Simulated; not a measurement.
# Si4Cu4Er4B, PBE: a self-consistent calculation at fixed positions

Program: an electronic-structure code (development build), plane waves with its own PAW datasets. The cell is a crystal's, with a point defect. It was generated, and needn't be a real material.

## Input

Lengths are in Å, energies in eV and positions fractional. Keys for the starting density, mixing and convergence are left out.

```yaml
crystal:
  lattice:
    - [6.332318, 3.661732, -0.023557]
    - [-2.115468, 3.669864, -0.001165]
    - [4.204102, -0.017871, 7.419097]
  atoms:
    - { symbol: Si, position: [0.304342, 0.367268, 0.743261] }
    - { symbol: Si, position: [0.816732, 0.87927, 0.749239] }
    - { symbol: Si, position: [0.219558, 0.096471, 0.232851] }
    - { symbol: Si, position: [0.700083, 0.654699, 0.25274] }
    - { symbol: Cu, position: [0.055166, 0.569025, 0.241295] }
    - { symbol: Cu, position: [0.552309, 0.088867, 0.244553] }
    - { symbol: Cu, position: [0.496087, 0.877251, 0.729296] }
    - { symbol: Cu, position: [0.947471, 0.381031, 0.76162] }
    - { symbol: Er, position: [0.998852, 0.940153, 0.00049] }
    - { symbol: Er, position: [0.509164, 0.5322, 0.012068] }
    - { symbol: Er, position: [0.227609, 0.735962, 0.510025] }
    - { symbol: Er, position: [0.753207, 0.266289, 0.498965] }
    - { symbol: B, position: [0.906909, 0.741873, 0.509245] }
kpoints:
  mp_grid: { grid: [3, 5, 3], shift: [0.0, 0.0, 0.0] }
magnetization:
  spin_polarized: false
scf:
  occupations: { method: fermi_dirac }
  lower_state_search: "off"
hamiltonian:
  pseudopotentials: { kind: paw }
  xc: pbe
basis:
  ecutwfc: 420
```

## Result

- Free energy: -77548.0101 eV per cell, -5965.2315 eV per atom (its zero depends on the PAW datasets)
- Energy extrapolated to zero smearing: -77546.9170 eV per cell
- Valence electrons: 183
- k-points at the start of the run: 23
- Spin: not polarised

Electrons near each atom are the smooth valence density's integral over a sphere (radii in Å: Si 1.40, Cu 1.40, Er 1.40, B 1.15). The spheres may overlap, only waves up to 11 Å⁻¹ are summed, and the values aren't ionic charges.

| Atom | Electrons |
|---|---|
| Si 1 | 3.30 |
| Si 2 | 3.98 |
| Si 3 | 3.40 |
| Si 4 | 3.48 |
| Cu 5 | 18.93 |
| Cu 6 | 18.79 |
| Cu 7 | 18.60 |
| Cu 8 | 18.74 |
| Er 9 | 20.02 |
| Er 10 | 20.03 |
| Er 11 | 20.11 |
| Er 12 | 20.15 |
| B 13 | 3.11 |

Long-wave Fourier components of the smooth valence density, as its integral over the cell times exp(-iG·r), in electrons:

| h k l | d, Å | Re | Im |
|---|---|---|---|
| 0 0 1 | 7.430 | -1.98 | -0.45 |
| 1 0 0 | 6.580 | 4.16 | 7.75 |
| 1 0 1 | 6.546 | -5.46 | 1.28 |
| 1 0 -1 | 4.114 | 3.18 | -1.35 |
| 1 0 2 | 4.089 | 1.61 | 5.75 |
| 0 1 -1 | 4.074 | 2.47 | 4.10 |
| 0 1 0 | 4.073 | -4.82 | 10.8 |
| 0 0 2 | 3.715 | -2.27 | -9.80 |
| 1 1 0 | 3.668 | 19.0 | 3.48 |
| 1 -1 1 | 3.663 | 37.3 | 2.37 |
| 2 0 1 | 3.657 | 29.3 | 2.03 |
| 1 1 -1 | 3.294 | -41.1 | -2.48 |
| 2 0 0 | 3.290 | 47.4 | -12.0 |
| 1 -1 0 | 3.289 | -50.2 | 4.54 |

This state isn't known to be the ground state.
